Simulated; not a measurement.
# Bi2N2Br2, r2SCAN: a self-consistent calculation at fixed positions

Program: an electronic-structure code (development build), plane waves with its own PAW datasets. The cell is a known structure type with other elements put in, then strained and with its atoms displaced. It was generated, and needn't be a real material.

## Input

Lengths are in Å, energies in eV and positions fractional. Keys for the starting density, mixing and convergence are left out.

```yaml
crystal:
  lattice:
    - [3.889201, -0.002732, -0.037234]
    - [-0.002732, 3.910286, 0.004996]
    - [-0.076798, 0.010305, 8.146932]
  atoms:
    - { symbol: Bi, position: [0.989983, 0.52152, 0.15094] }
    - { symbol: Bi, position: [0.509921, 0.997228, 0.849001] }
    - { symbol: "N", position: [0.994211, 0.975487, 0.003151] }
    - { symbol: "N", position: [0.508194, 0.511215, 0.01661] }
    - { symbol: Br, position: [0.008327, 0.487282, 0.655665] }
    - { symbol: Br, position: [0.507024, 0.025146, 0.347158] }
kpoints:
  mp_grid: { grid: [5, 5, 3], shift: [0.5, 0.5, 0.5] }
magnetization:
  spin_polarized: false
scf:
  occupations: { method: gaussian, width: 0.1071 }
  lower_state_search: "off"
hamiltonian:
  pseudopotentials: { kind: paw }
  xc: r2scan
basis:
  ecutwfc: 500
```

## Result

- Free energy: -31175.3700 eV per cell, -5195.8950 eV per atom (its zero depends on the PAW datasets)
- Energy extrapolated to zero smearing: -31175.3574 eV per cell
- Valence electrons: 54
- k-points at the start of the run: 38
- Spin: not polarised

Electrons near each atom are the smooth valence density's integral over a sphere (radii in Å: Bi 1.40, N 1.02, Br 1.40). The spheres may overlap, only waves up to 11 Å⁻¹ are summed, and the values aren't ionic charges.

| Atom | Electrons |
|---|---|
| Bi 1 | 12.83 |
| Bi 2 | 12.70 |
| N 3 | 4.80 |
| N 4 | 4.78 |
| Br 5 | 6.08 |
| Br 6 | 6.06 |

Long-wave Fourier components of the smooth valence density, as its integral over the cell times exp(-iG·r), in electrons:

| h k l | d, Å | Re | Im |
|---|---|---|---|
| 0 0 1 | 8.146 | 18.0 | -0.52 |
| 0 0 2 | 4.073 | -1.51 | -0.99 |
| 0 1 0 | 3.910 | 0.03 | 1.39 |
| 1 0 0 | 3.889 | -0.01 | 1.52 |
| 1 0 -1 | 3.535 | -0.25 | 9.30 |
| 0 1 1 | 3.529 | 0.67 | 11.1 |
| 0 1 -1 | 3.522 | -0.64 | -6.78 |
| 1 0 1 | 3.484 | 0.39 | -7.24 |
| 1 0 -2 | 2.840 | 0.18 | 18.2 |
| 0 1 2 | 2.824 | 1.16 | 19.7 |
| 0 1 -2 | 2.817 | -0.93 | -18.4 |
| 1 0 2 | 2.786 | -0.19 | -17.7 |
| 1 -1 0 | 2.759 | -12.6 | -1.09 |
| 1 1 0 | 2.755 | -12.7 | 1.46 |

This state isn't known to be the ground state.
